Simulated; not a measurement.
# Cd2O8C4Ge, a composed functional: a self-consistent calculation at fixed positions

Program: an electronic-structure code (development build), plane waves with its own PAW datasets. The cell is a crystal's, with a point defect. It was generated, and needn't be a real material.

## Input

Lengths are in Å, energies in eV and positions fractional. Keys for the starting density, mixing and convergence are left out.

```yaml
crystal:
  lattice:
    - [6.080832, -0.140815, -0.165264]
    - [-0.126941, 5.496804, -0.137185]
    - [-2.613542, -0.082297, 5.609751]
  atoms:
    - { symbol: Cd, position: [0.99668, 0.987994, 0.001988] }
    - { symbol: Cd, position: [0.487385, 0.509862, 0.500765] }
    - { symbol: O, position: [0.891478, 0.229313, 0.264165] }
    - { symbol: O, position: [0.61454, 0.72852, 0.234668] }
    - { symbol: O, position: [0.109314, 0.777455, 0.733328] }
    - { symbol: O, position: [0.383918, 0.279106, 0.766249] }
    - { symbol: O, position: [0.828081, 0.179553, 0.617299] }
    - { symbol: O, position: [0.680836, 0.693973, 0.882051] }
    - { symbol: O, position: [0.187437, 0.807018, 0.390369] }
    - { symbol: O, position: [0.30784, 0.312198, 0.108816] }
    - { symbol: C, position: [0.922162, 0.124576, 0.474558] }
    - { symbol: C, position: [0.579069, 0.635588, 0.0445] }
    - { symbol: C, position: [0.101719, 0.870269, 0.553264] }
    - { symbol: C, position: [0.40745, 0.367458, 0.95985] }
    - { symbol: Ge, position: [0.957686, 0.550467, 0.284976] }
kpoints:
  mp_grid: { grid: [4, 4, 3], shift: [0.5, 0.0, 0.5] }
magnetization:
  spin_polarized: false
scf:
  occupations: { method: fermi_dirac }
  lower_state_search: "off"
hamiltonian:
  pseudopotentials: { kind: paw }
  xc: { exchange: { rpbe: 0.58, pbe: 0.42 }, correlation: pbe }
total_charge: 1
basis:
  ecutwfc: 420
```

## Result

- Free energy: -26367.1581 eV per cell, -1757.8105 eV per atom (its zero depends on the PAW datasets)
- Energy extrapolated to zero smearing: -26367.0843 eV per cell
- Valence electrons: 117
- k-points at the start of the run: 24
- Spin: not polarised

Electrons near each atom are the smooth valence density's integral over a sphere (radii in Å: Cd 1.40, O 0.95, C 1.06, Ge 1.40). The spheres may overlap, only waves up to 11 Å⁻¹ are summed, and the values aren't ionic charges.

| Atom | Electrons |
|---|---|
| Cd 1 | 18.50 |
| Cd 2 | 18.49 |
| O 3 | 5.91 |
| O 4 | 6.03 |
| O 5 | 5.97 |
| O 6 | 5.96 |
| O 7 | 5.85 |
| O 8 | 5.73 |
| O 9 | 5.91 |
| O 10 | 5.81 |
| C 11 | 4.84 |
| C 12 | 5.25 |
| C 13 | 5.21 |
| C 14 | 5.23 |
| Ge 15 | 13.78 |

Long-wave Fourier components of the smooth valence density, as its integral over the cell times exp(-iG·r), in electrons:

| h k l | d, Å | Re | Im |
|---|---|---|---|
| 0 0 1 | 5.531 | -2.56 | -11.0 |
| 0 1 0 | 5.487 | -11.1 | 6.48 |
| 1 0 0 | 5.434 | 12.2 | 1.06 |
| 1 0 -1 | 5.218 | 7.17 | 12.1 |
| 0 1 -1 | 4.001 | 16.7 | -11.5 |
| 1 -1 0 | 3.991 | 34.4 | -3.26 |
| 1 -1 -1 | 3.804 | 13.9 | -10.7 |
| 0 1 1 | 3.798 | 23.0 | 9.36 |
| 1 1 -1 | 3.758 | -4.58 | -9.62 |
| 1 1 0 | 3.743 | 30.4 | 1.86 |
| 1 0 1 | 3.221 | 16.1 | -8.18 |
| 1 0 -2 | 3.086 | -7.47 | -6.67 |
| 2 0 -1 | 3.036 | -6.32 | 5.19 |
| 1 -1 1 | 2.865 | 21.1 | 7.06 |

This state isn't known to be the ground state.
